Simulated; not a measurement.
# BiCl3, PBE: a self-consistent calculation at fixed positions

Program: an electronic-structure code (development build), plane waves with its own PAW datasets. The system is an isolated atom, molecule or cluster in a periodic box.

## Input

Lengths are in Å, energies in eV and positions fractional. Keys for the starting density, mixing and convergence are left out.

```yaml
crystal:
  lattice:
    - [11.266303, 0.0, 0.0]
    - [0.0, 10.049335, 0.0]
    - [0.0, 0.0, 10.203082]
  atoms:
    - { symbol: Bi, position: [0.470820197, 0.529765904, 0.461419357] }
    - { symbol: Cl, position: [0.319088943, 0.64226957, 0.352339882] }
    - { symbol: Cl, position: [0.428448402, 0.35773043, 0.647660118] }
    - { symbol: Cl, position: [0.680911057, 0.581494924, 0.423351907] }
kpoints:
  mp_grid: { grid: [1, 1, 1], shift: [0.0, 0.0, 0.0] }
magnetization:
  spin_polarized: false
scf:
  occupations: { method: fermi_dirac }
  lower_state_search: "off"
hamiltonian:
  pseudopotentials: { kind: paw }
  xc: pbe
basis:
  ecutwfc: 420
```

## Result

- Free energy: -15637.0430 eV per cell, -3909.2607 eV per atom (its zero depends on the PAW datasets)
- Energy extrapolated to zero smearing: -15637.0423 eV per cell
- Valence electrons: 36
- k-points at the start of the run: 1
- Spin: not polarised

Electrons near each atom are the smooth valence density's integral over a sphere (radii in Å: Bi 1.40, Cl 1.28). The spheres may overlap, only waves up to 11 Å⁻¹ are summed, and the values aren't ionic charges.

| Atom | Electrons |
|---|---|
| Bi 1 | 12.72 |
| Cl 2 | 6.24 |
| Cl 3 | 6.13 |
| Cl 4 | 6.18 |

Long-wave Fourier components of the smooth valence density, as its integral over the cell times exp(-iG·r), in electrons:

| h k l | d, Å | Re | Im |
|---|---|---|---|
| 1 0 0 | 11.266 | -25.3 | -5.42 |
| 0 0 1 | 10.203 | -27.2 | -6.27 |
| 0 1 0 | 10.049 | -27.6 | 5.71 |
| 1 0 1 | 7.563 | 19.5 | 4.05 |
| 1 0 -1 | 7.563 | 20.0 | 0.49 |
| 1 1 0 | 7.499 | 19.9 | 1.38 |
| 1 -1 0 | 7.499 | 20.1 | 3.83 |
| 0 1 1 | 7.160 | 31.7 | 0.51 |
| 0 1 -1 | 7.160 | 11.8 | -10.4 |
| 1 1 1 | 6.043 | -22.1 | -5.29 |
| 1 1 -1 | 6.043 | -9.19 | 7.14 |
| 1 -1 1 | 6.043 | -11.1 | -1.22 |
| 1 -1 -1 | 6.043 | -22.8 | -4.31 |
| 2 0 0 | 5.633 | 7.07 | 8.75 |

This state isn't known to be the ground state.
